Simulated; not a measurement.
# Na4O8Pt2In2, r2SCAN: a self-consistent calculation at fixed positions

Program: an electronic-structure code (development build), plane waves with its own PAW datasets. The cell is a crystal's, with a point defect. It was generated, and needn't be a real material.

## Input

Lengths are in Å, energies in eV and positions fractional. Keys for the starting density, mixing and convergence are left out.

```yaml
crystal:
  lattice:
    - [5.670526, -0.009888, -0.001332]
    - [-0.014408, 7.621191, -0.005104]
    - [-0.001401, -0.003986, 5.957837]
  atoms:
    - { symbol: Na, position: [0.468502, 0.258693, 0.322446] }
    - { symbol: Na, position: [0.968293, 0.759261, 0.651158] }
    - { symbol: O, position: [0.932613, 0.214528, 0.380777] }
    - { symbol: O, position: [0.424664, 0.726315, 0.620224] }
    - { symbol: O, position: [0.410724, 0.540102, 0.160506] }
    - { symbol: O, position: [0.935179, 0.056463, 0.845107] }
    - { symbol: O, position: [0.373047, 0.954114, 0.213415] }
    - { symbol: O, position: [0.848002, 0.452637, 0.80943] }
    - { symbol: Pt, position: [0.995434, 0.489151, 0.178839] }
    - { symbol: Na, position: [0.481729, 0.98304, 0.825466] }
    - { symbol: Na, position: [0.998924, 0.981056, 0.187674] }
    - { symbol: Pt, position: [0.505076, 0.506081, 0.82126] }
    - { symbol: O, position: [0.846179, 0.772499, 0.307485] }
    - { symbol: O, position: [0.337269, 0.275001, 0.721179] }
    - { symbol: In, position: [0.002515, 0.249037, 0.676731] }
    - { symbol: In, position: [0.50412, 0.736873, 0.292393] }
kpoints:
  mp_grid: { grid: [3, 3, 3], shift: [0.0, 0.5, 0.0] }
magnetization:
  spin_polarized: false
scf:
  occupations: { method: fermi_dirac }
  lower_state_search: "off"
hamiltonian:
  pseudopotentials: { kind: paw }
  xc: r2scan
basis:
  ecutwfc: 500
```

## Result

- Free energy: -46788.5830 eV per cell, -2924.2864 eV per atom (its zero depends on the PAW datasets)
- Energy extrapolated to zero smearing: -46788.3592 eV per cell
- Valence electrons: 146
- k-points at the start of the run: 14
- Spin: not polarised

Electrons near each atom are the smooth valence density's integral over a sphere (radii in Å: Na 1.40, O 0.95, Pt 1.40, In 1.40). The spheres may overlap, only waves up to 11 Å⁻¹ are summed, and the values aren't ionic charges.

| Atom | Electrons |
|---|---|
| Na 1 | 8.25 |
| Na 2 | 8.32 |
| O 3 | 5.66 |
| O 4 | 5.61 |
| O 5 | 5.75 |
| O 6 | 5.71 |
| O 7 | 5.68 |
| O 8 | 5.65 |
| Pt 9 | 16.49 |
| Na 10 | 8.29 |
| Na 11 | 8.93 |
| Pt 12 | 16.87 |
| O 13 | 5.65 |
| O 14 | 5.65 |
| In 15 | 12.78 |
| In 16 | 12.70 |

Long-wave Fourier components of the smooth valence density, as its integral over the cell times exp(-iG·r), in electrons:

| h k l | d, Å | Re | Im |
|---|---|---|---|
| 0 1 0 | 7.621 | -16.4 | 0.81 |
| 0 0 1 | 5.958 | 2.53 | -2.15 |
| 1 0 0 | 5.670 | 0.48 | -0.44 |
| 0 1 -1 | 4.697 | -19.5 | 2.46 |
| 0 1 1 | 4.691 | 6.21 | -3.13 |
| 1 -1 0 | 4.557 | 10.7 | 12.2 |
| 1 1 0 | 4.542 | 3.06 | -17.1 |
| 1 0 -1 | 4.108 | -1.66 | 5.22 |
| 1 0 1 | 4.106 | -4.75 | -6.16 |
| 0 2 0 | 3.811 | 5.34 | 3.21 |
| 1 -1 1 | 3.620 | -1.83 | 6.64 |
| 1 -1 -1 | 3.619 | -1.90 | -12.1 |
| 1 1 -1 | 3.614 | -0.60 | -9.98 |
| 1 1 1 | 3.610 | 5.41 | 9.74 |

This state isn't known to be the ground state.
